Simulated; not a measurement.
# YAu3, a composed functional: a self-consistent calculation at fixed positions

Program: an electronic-structure code (development build), plane waves with its own PAW datasets. The cell is a known structure type with other elements put in, at an estimated volume. It was generated, and needn't be a real material.

## Input

Lengths are in Å, energies in eV and positions fractional. Keys for the starting density, mixing and convergence are left out.

```yaml
crystal:
  lattice:
    - [4.296924, 0.0, 0.0]
    - [0.0, 4.296924, 0.0]
    - [0.0, 0.0, 4.296924]
  atoms:
    - { symbol: "Y", position: [0.0, 0.0, 0.0] }
    - { symbol: Au, position: [0.0, 0.5, 0.5] }
    - { symbol: Au, position: [0.5, 0.0, 0.5] }
    - { symbol: Au, position: [0.5, 0.5, 0.0] }
kpoints:
  mp_grid: { grid: [4, 4, 4], shift: [0.0, 0.0, 0.0] }
magnetization:
  spin_polarized: false
scf:
  occupations: { method: fermi_dirac }
  lower_state_search: "off"
hamiltonian:
  pseudopotentials: { kind: paw }
  xc: { exchange: r2scan, correlation: pbesol }
basis:
  ecutwfc: 500
```

## Result

- Free energy: -43401.3413 eV per cell, -10850.3353 eV per atom (its zero depends on the PAW datasets)
- Energy extrapolated to zero smearing: -43401.3164 eV per cell
- Valence electrons: 68
- k-points at the start of the run: 10
- Spin: not polarised

Electrons near each atom are the smooth valence density's integral over a sphere (radii in Å: Y 1.40, Au 1.40). The spheres may overlap, only waves up to 11 Å⁻¹ are summed, and the values aren't ionic charges.

| Atom | Electrons |
|---|---|
| Y 1 | 8.83 |
| Au 2 | 17.91 |
| Au 3 | 17.91 |
| Au 4 | 17.91 |

Long-wave Fourier components of the smooth valence density, as the integral over the cell of the density times exp(-iG·r), in electrons:

| h k l | d, Å | Re | Im |
|---|---|---|---|
| 0 0 1 | 4.297 | -7.71 | 0.00 |
| 0 1 0 | 4.297 | -7.71 | 0.00 |
| 1 0 0 | 4.297 | -7.71 | 0.00 |
| 0 1 1 | 3.038 | -6.61 | 0.00 |
| 0 1 -1 | 3.038 | -6.61 | 0.00 |
| 1 0 1 | 3.038 | -6.61 | 0.00 |
| 1 0 -1 | 3.038 | -6.61 | 0.00 |
| 1 1 0 | 3.038 | -6.61 | 0.00 |
| 1 -1 0 | 3.038 | -6.61 | 0.00 |
| 1 1 1 | 2.481 | 32.9 | 0.00 |
| 1 1 -1 | 2.481 | 32.9 | 0.00 |
| 1 -1 1 | 2.481 | 32.9 | 0.00 |
| 1 -1 -1 | 2.481 | 32.9 | 0.00 |
| 0 0 2 | 2.148 | 27.0 | 0.00 |

This state isn't known to be the ground state.
